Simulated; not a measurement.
# La2Se6Co2, a composed functional: a self-consistent calculation at fixed positions

Program: an electronic-structure code (development build), plane waves with its own PAW datasets. The cell is a known structure type with other elements put in, at an estimated volume. It was generated, and needn't be a real material.

## Input

Lengths are in Å, energies in eV and positions fractional. Keys for the starting density, mixing and convergence are left out.

```yaml
crystal:
  lattice:
    - [4.074099, 0.0, 0.0]
    - [2.03705, -6.466864, 0.0]
    - [0.0, 0.0, -9.389008]
  atoms:
    - { symbol: La, position: [0.74907, 0.50186, 0.75] }
    - { symbol: La, position: [0.25093, 0.49814, 0.25] }
    - { symbol: Se, position: [0.08274, 0.83452, 0.75] }
    - { symbol: Se, position: [0.91726, 0.16548, 0.25] }
    - { symbol: Co, position: [0.0, 0.0, 0.0] }
    - { symbol: Co, position: [0.0, 0.0, 0.5] }
    - { symbol: Se, position: [0.35502, 0.28996, 0.94136] }
    - { symbol: Se, position: [0.64498, 0.71004, 0.44136] }
    - { symbol: Se, position: [0.64498, 0.71004, 0.05864] }
    - { symbol: Se, position: [0.35502, 0.28996, 0.55864] }
kpoints:
  mp_grid: { grid: [5, 3, 2], shift: [0.0, 0.0, 0.5] }
magnetization:
  spin_polarized: false
scf:
  occupations: { method: fermi_dirac }
  lower_state_search: "off"
hamiltonian:
  pseudopotentials: { kind: paw }
  xc:
    exchange: { pbe: { weight: 1.0, kappa: 1.16, mu: 0.1481 } }
    correlation: pbesol
basis:
  ecutwfc: 420
```

## Result

- Free energy: -55234.7053 eV per cell, -5523.4705 eV per atom (its zero depends on the PAW datasets)
- Energy extrapolated to zero smearing: -55234.5318 eV per cell
- Valence electrons: 152
- k-points at the start of the run: 8
- Spin: not polarised

Electrons near each atom are the smooth valence density's integral over a sphere (radii in Å: La 1.40, Se 1.40, Co 1.39). The spheres may overlap, only waves up to 11 Å⁻¹ are summed, and the values aren't ionic charges.

| Atom | Electrons |
|---|---|
| La 1 | 8.19 |
| La 2 | 8.19 |
| Se 3 | 14.99 |
| Se 4 | 14.99 |
| Co 5 | 16.06 |
| Co 6 | 16.06 |
| Se 7 | 14.91 |
| Se 8 | 14.91 |
| Se 9 | 14.91 |
| Se 10 | 14.91 |

Long-wave Fourier components of the smooth valence density, as its integral over the cell times exp(-iG·r), in electrons:

| h k l | d, Å | Re | Im |
|---|---|---|---|
| 0 1 0 | 6.467 | 14.8 | 0.00 |
| 0 1 1 | 5.326 | -4.85 | 0.00 |
| 0 1 -1 | 5.326 | 4.85 | 0.00 |
| 0 0 2 | 4.694 | 28.6 | 0.00 |
| 1 0 0 | 3.886 | 18.7 | 0.00 |
| 1 1 0 | 3.886 | 18.7 | 0.00 |
| 0 1 2 | 3.799 | 17.1 | 0.00 |
| 0 1 -2 | 3.799 | 17.1 | 0.00 |
| 1 0 1 | 3.591 | 15.4 | 0.00 |
| 1 0 -1 | 3.591 | -15.4 | 0.00 |
| 1 1 1 | 3.591 | -15.4 | 0.00 |
| 1 1 -1 | 3.591 | 15.4 | 0.00 |
| 0 2 0 | 3.233 | -16.1 | 0.00 |
| 0 2 1 | 3.057 | -26.7 | 0.00 |

This state isn't known to be the ground state.
